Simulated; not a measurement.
# Sr2Mg2F8Cu2Sn2, PBE: a self-consistent calculation at fixed positions

Program: an electronic-structure code (development build), plane waves with its own PAW datasets. The cell is a stack of two films. It was generated, and needn't be a real material.

## Input

Lengths are in Å, energies in eV and positions fractional. Keys for the starting density, mixing and convergence are left out.

```yaml
crystal:
  lattice:
    - [5.361628, 0.039466, -0.066169]
    - [0.029908, 4.105301, -0.038424]
    - [-0.144687, -0.110867, 11.92664]
  atoms:
    - { symbol: Sr, position: [0.736082, 0.981358, 0.350445] }
    - { symbol: Sr, position: [0.247926, 0.476435, 0.582797] }
    - { symbol: Mg, position: [0.199231, 0.49516, 0.253912] }
    - { symbol: Mg, position: [0.678778, 0.457393, 0.047198] }
    - { symbol: F, position: [0.463894, 0.490104, 0.353527] }
    - { symbol: F, position: [0.989368, 0.973859, 0.578518] }
    - { symbol: F, position: [0.3504, 0.485919, 0.106331] }
    - { symbol: F, position: [0.857047, 0.48467, 0.197486] }
    - { symbol: F, position: [0.991527, 0.49237, 0.400779] }
    - { symbol: F, position: [0.51308, 0.994922, 0.529075] }
    - { symbol: F, position: [0.169726, 0.990266, 0.263602] }
    - { symbol: F, position: [0.675767, 0.986938, 0.052393] }
    - { symbol: Cu, position: [0.074857, 0.902103, 0.918232] }
    - { symbol: Cu, position: [0.571832, 0.900606, 0.925002] }
    - { symbol: Sn, position: [0.323069, 0.420223, 0.81498] }
    - { symbol: Sn, position: [0.811676, 0.916129, 0.702826] }
kpoints:
  mp_grid: { grid: [4, 5, 2], shift: [0.5, 0.0, 0.0] }
magnetization:
  spin_polarized: false
scf:
  occupations: { method: fermi_dirac }
  lower_state_search: "off"
hamiltonian:
  pseudopotentials: { kind: paw }
  xc: pbe
basis:
  ecutwfc: 420
```

## Result

- Free energy: -42715.0415 eV per cell, -2669.6901 eV per atom (its zero depends on the PAW datasets)
- Energy extrapolated to zero smearing: -42714.9980 eV per cell
- Valence electrons: 162
- k-points at the start of the run: 20
- Spin: not polarised

Electrons near each atom are the smooth valence density's integral over a sphere (radii in Å: Sr 1.40, Mg 1.40, F 0.96, Cu 1.40, Sn 1.40). The spheres may overlap, only waves up to 11 Å⁻¹ are summed, and the values aren't ionic charges.

| Atom | Electrons |
|---|---|
| Sr 1 | 8.00 |
| Sr 2 | 8.12 |
| Mg 3 | 10.09 |
| Mg 4 | 9.59 |
| F 5 | 6.77 |
| F 6 | 6.86 |
| F 7 | 6.74 |
| F 8 | 6.76 |
| F 9 | 6.74 |
| F 10 | 6.70 |
| F 11 | 6.74 |
| F 12 | 6.89 |
| Cu 13 | 18.27 |
| Cu 14 | 19.56 |
| Sn 15 | 12.30 |
| Sn 16 | 12.54 |

Long-wave Fourier components of the smooth valence density, as its integral over the cell times exp(-iG·r), in electrons:

| h k l | d, Å | Re | Im |
|---|---|---|---|
| 0 0 1 | 11.922 | 20.6 | 2.39 |
| 0 0 2 | 5.961 | 6.47 | 19.1 |
| 1 0 0 | 5.360 | -1.98 | -0.94 |
| 1 0 -1 | 4.934 | -11.9 | 7.12 |
| 1 0 1 | 4.845 | -12.6 | 3.79 |
| 0 1 0 | 4.104 | 10.2 | 16.8 |
| 1 0 -2 | 4.035 | -23.5 | 15.8 |
| 0 0 3 | 3.974 | 11.3 | 27.9 |
| 1 0 2 | 3.938 | -4.86 | 10.4 |
| 0 1 -1 | 3.903 | 17.9 | -17.8 |
| 0 1 1 | 3.859 | -2.81 | 39.2 |
| 0 1 -2 | 3.410 | 31.1 | -4.50 |
| 0 1 2 | 3.352 | 9.58 | 20.6 |
| 1 1 0 | 3.281 | -1.56 | 31.1 |

This state isn't known to be the ground state.
